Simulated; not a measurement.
# N2Ti2Br2, HSE06: a self-consistent calculation at fixed positions

Program: an electronic-structure code (development build), plane waves with its own PAW datasets. The cell is a known structure type with other elements put in, then strained and with its atoms displaced. It was generated, and needn't be a real material. It carries a charge of -1 e.

## Input

Lengths are in Å, energies in eV and positions fractional. Keys for the starting density, mixing and convergence are left out.

```yaml
crystal:
  lattice:
    - [3.672909, -0.063591, 0.026444]
    - [-0.056718, 3.327868, 0.020498]
    - [0.060087, 0.052222, 8.255418]
  atoms:
    - { symbol: "N", position: [0.994751, 0.006466, 0.965074] }
    - { symbol: "N", position: [0.508393, 0.500681, 0.027749] }
    - { symbol: Ti, position: [0.993384, 0.500939, 0.077336], spin: 1.0 }
    - { symbol: Ti, position: [0.503209, 0.007534, 0.921451], spin: 1.0 }
    - { symbol: Br, position: [0.990904, 0.000734, 0.315903] }
    - { symbol: Br, position: [0.504055, 0.498029, 0.685391] }
kpoints:
  mp_grid: { grid: [5, 5, 2], shift: [0, 0, 0] }
magnetization:
  spin_polarized: true
scf:
  occupations: { method: fermi_dirac, width: 0.0583 }
hamiltonian:
  pseudopotentials: { kind: paw }
  xc: hse06
total_charge: -1
basis:
  ecutwfc: 420
```

## Result

- Free energy: -11334.0301 eV per cell, -1889.0050 eV per atom (its zero depends on the PAW datasets)
- Energy extrapolated to zero smearing: -11334.0228 eV per cell
- Valence electrons: 49
- k-points at the start of the run: 26
- Spin: collinear
- Total spin moment of the cell: about 0.9 μB

Electrons near each atom are the smooth valence density's integral over a sphere (radii in Å: N 1.02, Ti 1.40, Br 1.40). The spheres may overlap, only waves up to 11 Å⁻¹ are summed, and the values aren't ionic charges. The spin moments are the program's own, from other spheres that don't overlap.

| Atom | Electrons | Spin moment, μB |
|---|---|---|
| N 1 | 5.36 | -0.02 |
| N 2 | 5.38 | -0.02 |
| Ti 3 | 12.48 | 0.29 |
| Ti 4 | 12.60 | 0.27 |
| Br 5 | 6.30 | 0.00 |
| Br 6 | 6.31 | 0.00 |

Long-wave Fourier components of the smooth valence density, as the integral over the cell of the density times exp(-iG·r), in electrons:

| h k l | d, Å | Re | Im |
|---|---|---|---|
| 0 0 1 | 8.254 | 23.9 | 0.31 |
| 0 0 2 | 4.127 | 11.7 | 0.47 |
| 1 0 0 | 3.671 | -0.01 | 1.18 |
| 1 0 1 | 3.373 | 0.16 | -11.6 |
| 1 0 -1 | 3.336 | -0.22 | 12.8 |
| 0 1 0 | 3.326 | 0.00 | -0.53 |
| 0 1 1 | 3.099 | 0.17 | 2.32 |
| 0 1 -1 | 3.071 | -0.33 | -3.12 |
| 1 0 2 | 2.763 | 0.08 | -4.85 |
| 0 0 3 | 2.751 | 11.6 | 0.33 |
| 1 0 -2 | 2.723 | -0.08 | 5.58 |
| 0 1 2 | 2.606 | 0.16 | 16.0 |
| 0 1 -2 | 2.574 | -0.50 | -16.2 |
| 1 -1 0 | 2.508 | -2.58 | -0.35 |

This state isn't known to be the ground state. A hybrid can settle in a wrong state on a partly filled d or f shell, so these values are doubtful.
